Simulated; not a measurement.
# TlCs2F6Bi, PBE: a self-consistent calculation at fixed positions

Program: an electronic-structure code (development build), plane waves with its own PAW datasets. The cell matches entry 1525834 of the Crystallography Open Database, at 1.046 times its volume per atom.

## Input

Lengths are in Å, energies in eV and positions fractional. Keys for the starting density, mixing and convergence are left out.

```yaml
crystal:
  lattice:
    - [0.0, 4.936205, 4.936205]
    - [4.936205, 0.0, 4.936205]
    - [4.936205, 4.936205, 0.0]
  atoms:
    - { symbol: Tl, position: [0.5, 0.5, 0.5] }
    - { symbol: Cs, position: [0.25, 0.25, 0.25] }
    - { symbol: Cs, position: [0.75, 0.75, 0.75] }
    - { symbol: F, position: [0.77, 0.23, 0.23] }
    - { symbol: F, position: [0.23, 0.77, 0.23] }
    - { symbol: F, position: [0.23, 0.77, 0.77] }
    - { symbol: F, position: [0.77, 0.23, 0.77] }
    - { symbol: F, position: [0.23, 0.23, 0.77] }
    - { symbol: F, position: [0.77, 0.77, 0.23] }
    - { symbol: Bi, position: [0.0, 0.0, 0.0] }
kpoints:
  mp_grid: { grid: [3, 3, 3], shift: [0.0, 0.0, 0.0] }
magnetization:
  spin_polarized: false
scf:
  occupations: { method: cold, width: 0.1323 }
  lower_state_search: "off"
hamiltonian:
  pseudopotentials: { kind: paw }
  xc: pbe
basis:
  ecutwfc: 420
```

## Result

- Free energy: -40040.2071 eV per cell, -4004.0207 eV per atom (its zero depends on the PAW datasets)
- Energy extrapolated to zero smearing: -40040.2071 eV per cell
- Valence electrons: 88
- k-points at the start of the run: 4
- Spin: not polarised

Electrons near each atom are the smooth valence density's integral over a sphere (radii in Å: Tl 1.40, Cs 1.40, F 0.96, Bi 1.40). The spheres may overlap, only waves up to 11 Å⁻¹ are summed, and the values aren't ionic charges.

| Atom | Electrons |
|---|---|
| Tl 1 | 11.15 |
| Cs 2 | 6.67 |
| Cs 3 | 6.67 |
| F 4 | 6.67 |
| F 5 | 6.67 |
| F 6 | 6.67 |
| F 7 | 6.67 |
| F 8 | 6.67 |
| F 9 | 6.67 |
| Bi 10 | 12.62 |

Long-wave Fourier components of the smooth valence density, as its integral over the cell times exp(-iG·r), in electrons:

| h k l | d, Å | Re | Im |
|---|---|---|---|
| 0 0 1 | 5.700 | 6.36 | 0.00 |
| 0 1 0 | 5.700 | 6.36 | 0.00 |
| 1 0 0 | 5.700 | 6.36 | 0.00 |
| 1 1 1 | 5.700 | 6.36 | 0.00 |
| 0 1 1 | 4.936 | 23.2 | 0.00 |
| 1 0 1 | 4.936 | 23.2 | 0.00 |
| 1 1 0 | 4.936 | 23.2 | 0.00 |
| 0 1 -1 | 3.490 | 13.6 | 0.00 |
| 1 0 -1 | 3.490 | 13.6 | 0.00 |
| 1 1 2 | 3.490 | 13.6 | 0.00 |
| 1 2 1 | 3.490 | 13.6 | 0.00 |
| 1 -1 0 | 3.490 | 13.6 | 0.00 |
| 2 1 1 | 3.490 | 13.6 | 0.00 |
| 0 1 2 | 2.977 | -0.42 | 0.00 |

This state isn't known to be the ground state.
